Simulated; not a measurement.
# Zn5As4, r2SCAN: a self-consistent calculation at fixed positions

Program: an electronic-structure code (development build), plane waves with its own PAW datasets. The cell is a crystal's, with a point defect. It was generated, and needn't be a real material.

## Input

Lengths are in Å, energies in eV and positions fractional. Keys for the starting density, mixing and convergence are left out.

```yaml
crystal:
  lattice:
    - [5.930504, -0.165232, -0.081254]
    - [-0.165232, 6.102076, 0.106362]
    - [-0.081254, 0.106362, 6.173193]
  atoms:
    - { symbol: Zn, position: [0.976626, 0.504227, 0.045179] }
    - { symbol: Zn, position: [0.47402, 0.030059, 0.544186] }
    - { symbol: Zn, position: [0.034617, 0.979477, 0.526126] }
    - { symbol: Zn, position: [0.491315, 0.984107, 0.994712] }
    - { symbol: Zn, position: [0.523052, 0.474217, 0.01224] }
    - { symbol: As, position: [0.249076, 0.278161, 0.224656] }
    - { symbol: As, position: [0.245515, 0.749834, 0.717289] }
    - { symbol: As, position: [0.70056, 0.704978, 0.251369] }
    - { symbol: As, position: [0.755088, 0.262744, 0.772227] }
kpoints:
  mp_grid: { grid: [3, 3, 3], shift: [0.5, 0.5, 0.0] }
magnetization:
  spin_polarized: false
scf:
  occupations: { method: fermi_dirac }
  lower_state_search: "off"
hamiltonian:
  pseudopotentials: { kind: paw }
  xc: r2scan
basis:
  ecutwfc: 500
```

## Result

- Free energy: -36084.4664 eV per cell, -4009.3852 eV per atom (its zero depends on the PAW datasets)
- Energy extrapolated to zero smearing: -36084.3734 eV per cell
- Valence electrons: 120
- k-points at the start of the run: 14
- Spin: not polarised

Electrons near each atom are the smooth valence density's integral over a sphere (radii in Å: Zn 1.40, As 1.40). The spheres may overlap, only waves up to 11 Å⁻¹ are summed, and the values aren't ionic charges.

| Atom | Electrons |
|---|---|
| Zn 1 | 11.20 |
| Zn 2 | 11.17 |
| Zn 3 | 11.16 |
| Zn 4 | 11.12 |
| Zn 5 | 11.46 |
| As 6 | 14.01 |
| As 7 | 14.15 |
| As 8 | 14.01 |
| As 9 | 14.03 |

Long-wave Fourier components of the smooth valence density, as its integral over the cell times exp(-iG·r), in electrons:

| h k l | d, Å | Re | Im |
|---|---|---|---|
| 0 0 1 | 6.169 | 12.1 | 1.05 |
| 0 1 0 | 6.093 | 3.35 | -1.27 |
| 1 0 0 | 5.922 | -14.0 | -2.18 |
| 0 1 1 | 4.409 | -28.5 | 6.68 |
| 1 -1 0 | 4.367 | -10.3 | -9.40 |
| 1 0 -1 | 4.328 | -11.0 | 7.16 |
| 0 1 -1 | 4.264 | -28.5 | -18.6 |
| 1 0 1 | 4.219 | -9.41 | 9.00 |
| 1 1 0 | 4.136 | -7.34 | -8.79 |
| 1 -1 -1 | 3.638 | -10.8 | 46.3 |
| 1 -1 1 | 3.494 | -2.95 | -40.2 |
| 1 1 1 | 3.443 | -14.6 | 40.1 |
| 1 1 -1 | 3.427 | -7.50 | -43.1 |
| 0 0 2 | 3.084 | 0.30 | -17.0 |

This state isn't known to be the ground state.
